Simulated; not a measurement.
# B8H4, a composed functional: a self-consistent calculation at fixed positions

Program: an electronic-structure code (development build), plane waves with its own PAW datasets. The cell is a known structure type with other elements put in, at an estimated volume. It was generated, and needn't be a real material.

## Input

Lengths are in Å, energies in eV and positions fractional. Keys for the starting density, mixing and convergence are left out.

```yaml
crystal:
  lattice:
    - [1.294161, 2.241553, 0.0]
    - [-1.294161, 2.241553, 0.0]
    - [0.0, 0.0, 12.042282]
  atoms:
    - { symbol: B, position: [0.3333, 0.3334, 0.9757] }
    - { symbol: B, position: [0.6666, 0.6667, 0.4757] }
    - { symbol: B, position: [0.3333, 0.3334, 0.5243] }
    - { symbol: B, position: [0.6667, 0.6667, 0.0243] }
    - { symbol: B, position: [0.3333, 0.3334, 0.75] }
    - { symbol: B, position: [0.6666, 0.6667, 0.25] }
    - { symbol: B, position: [0.0, 0.0, 0.25] }
    - { symbol: B, position: [0.0, 0.0, 0.75] }
    - { symbol: H, position: [0.3333, 0.3334, 0.13759] }
    - { symbol: H, position: [0.6666, 0.6667, 0.63759] }
    - { symbol: H, position: [0.3333, 0.3334, 0.36241] }
    - { symbol: H, position: [0.6667, 0.6667, 0.86241] }
kpoints:
  mp_grid: { grid: [8, 8, 2], shift: [0.0, 0.0, 0.0] }
magnetization:
  spin_polarized: false
scf:
  occupations: { method: gaussian, width: 0.0465 }
  lower_state_search: "off"
hamiltonian:
  pseudopotentials: { kind: paw }
  xc: { exchange: { pbe: 0.64, slater: 0.36 }, correlation: pbe }
basis:
  ecutwfc: 420
```

## Result

- Free energy: -1263.0632 eV per cell, -105.2553 eV per atom (its zero depends on the PAW datasets)
- Energy extrapolated to zero smearing: -1263.0592 eV per cell
- Valence electrons: 28
- k-points at the start of the run: 68
- Spin: not polarised

Electrons near each atom are the smooth valence density's integral over a sphere (radii in Å: B 1.15, H 0.66). The spheres may overlap, only waves up to 11 Å⁻¹ are summed, and the values aren't ionic charges.

| Atom | Electrons |
|---|---|
| B 1 | 3.42 |
| B 2 | 3.42 |
| B 3 | 3.42 |
| B 4 | 3.42 |
| B 5 | 3.92 |
| B 6 | 3.92 |
| B 7 | 3.91 |
| B 8 | 3.91 |
| H 9 | 0.48 |
| H 10 | 0.48 |
| H 11 | 0.48 |
| H 12 | 0.48 |

Long-wave Fourier components of the smooth valence density, as its integral over the cell times exp(-iG·r), in electrons:

| h k l | d, Å | Re | Im |
|---|---|---|---|
| 0 0 2 | 6.021 | -1.13 | 0.00 |
| 0 0 4 | 3.011 | 8.81 | 0.00 |
| 1 1 0 | 2.242 | -1.41 | 0.00 |
| 0 1 0 | 2.242 | -1.41 | 0.00 |
| 1 0 0 | 2.242 | -1.41 | 0.00 |
| 1 1 1 | 2.204 | -0.57 | 0.00 |
| 1 1 -1 | 2.204 | 0.57 | 0.00 |
| 0 1 1 | 2.204 | 0.57 | 0.00 |
| 0 1 -1 | 2.204 | -0.57 | 0.00 |
| 1 0 1 | 2.204 | 0.57 | 0.00 |
| 1 0 -1 | 2.204 | -0.57 | 0.00 |
| 1 1 2 | 2.101 | -1.69 | 0.00 |
| 1 1 -2 | 2.101 | -1.69 | 0.00 |
| 0 1 2 | 2.101 | -1.69 | 0.00 |

This state isn't known to be the ground state.
